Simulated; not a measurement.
# S4GeHgTi2, PBE with spin-orbit coupling: a self-consistent calculation at fixed positions

Program: an electronic-structure code (development build), plane waves with its own PAW datasets. The cell is a known structure type with other elements put in, at an estimated volume. It was generated, and needn't be a real material.

## Input

Lengths are in Å, energies in eV and positions fractional. Keys for the starting density, mixing and convergence are left out.

```yaml
crystal:
  lattice:
    - [0.0, 5.57332231, 0.0]
    - [5.57332231, 0.0, 0.0]
    - [2.78666166, 2.78666166, -5.35378466]
  atoms:
    - { symbol: S, position: [0.4, 0.4, 0.7358] }
    - { symbol: S, position: [0.6, 0.1358, 0.2642] }
    - { symbol: S, position: [0.8642, 0.8642, 0.7358] }
    - { symbol: S, position: [0.1358, 0.6, 0.2642] }
    - { symbol: Ge, position: [0.5, 0.5, 0.0] }
    - { symbol: Hg, position: [0.0, 0.0, 0.0] }
    - { symbol: Ti, position: [0.75, 0.25, 0.5], spin: 1, spin_axis: [0.22565, -0.97054, -0.08452] }
    - { symbol: Ti, position: [0.25, 0.75, 0.5], spin: 1, spin_axis: [0.22565, -0.97054, -0.08452] }
kpoints:
  mp_grid: { grid: [4, 4, 4], shift: [0.0, 0.0, 0.0] }
magnetization:
  noncollinear: true
  spin_orbit: true
scf:
  occupations: { method: fermi_dirac }
hamiltonian:
  pseudopotentials: { kind: paw_fr }
  xc: pbe
basis:
  ecutwfc: 420
```

## Result

- Free energy: -26759.7416 eV per cell, -3344.9677 eV per atom (its zero depends on the PAW datasets)
- Energy extrapolated to zero smearing: -26759.6157 eV per cell
- Valence electrons: 82
- k-points at the start of the run: 64
- Spin: spinor wavefunctions
- Total spin moment of the cell: about (0.3, -1.5, -0.1) μB

Electrons near each atom are the smooth valence density's integral over a sphere (radii in Å: S 1.32, Ge 1.40, Hg 1.40, Ti 1.40). The spheres may overlap, only waves up to 11 Å⁻¹ are summed, and the values aren't ionic charges. The spin moments are the program's own, under a smooth weight round each atom that overlaps its neighbours', so an atom can show some of a neighbour's spin and they needn't add up to the total.

| Atom | Electrons | Spin moment (x, y, z), μB |
|---|---|---|
| S 1 | 5.56 | 0.00, -0.01, 0.00 |
| S 2 | 5.56 | 0.00, -0.01, 0.00 |
| S 3 | 5.56 | 0.00, -0.01, 0.00 |
| S 4 | 5.56 | 0.00, -0.01, 0.00 |
| Ge 5 | 13.17 | 0.01, -0.02, 0.00 |
| Hg 6 | 18.69 | 0.00, -0.01, 0.00 |
| Ti 7 | 11.11 | 0.13, -0.53, -0.04 |
| Ti 8 | 11.11 | 0.12, -0.53, -0.04 |

Long-wave Fourier components of the smooth valence density, as its integral over the cell times exp(-iG·r), in electrons:

| h k l | d, Å | Re | Im |
|---|---|---|---|
| 0 0 1 | 5.354 | 7.40 | 0.00 |
| 0 1 1 | 4.944 | 3.36 | 0.00 |
| 1 0 1 | 4.944 | 3.36 | 0.00 |
| 0 1 0 | 4.944 | 3.36 | 0.00 |
| 1 0 0 | 4.944 | 3.36 | 0.00 |
| 1 -1 0 | 3.941 | 8.70 | 0.00 |
| 1 1 1 | 3.941 | 8.70 | 0.00 |
| 1 1 2 | 3.174 | 38.1 | -11.4 |
| 1 -1 1 | 3.174 | 38.1 | 11.4 |
| 1 -1 -1 | 3.174 | 38.1 | -11.4 |
| 1 1 0 | 3.174 | 38.1 | 11.4 |
| 0 1 2 | 3.006 | 3.86 | 0.00 |
| 1 0 2 | 3.006 | 3.86 | 0.00 |
| 0 1 -1 | 3.006 | 3.86 | 0.00 |

This state isn't known to be the ground state.
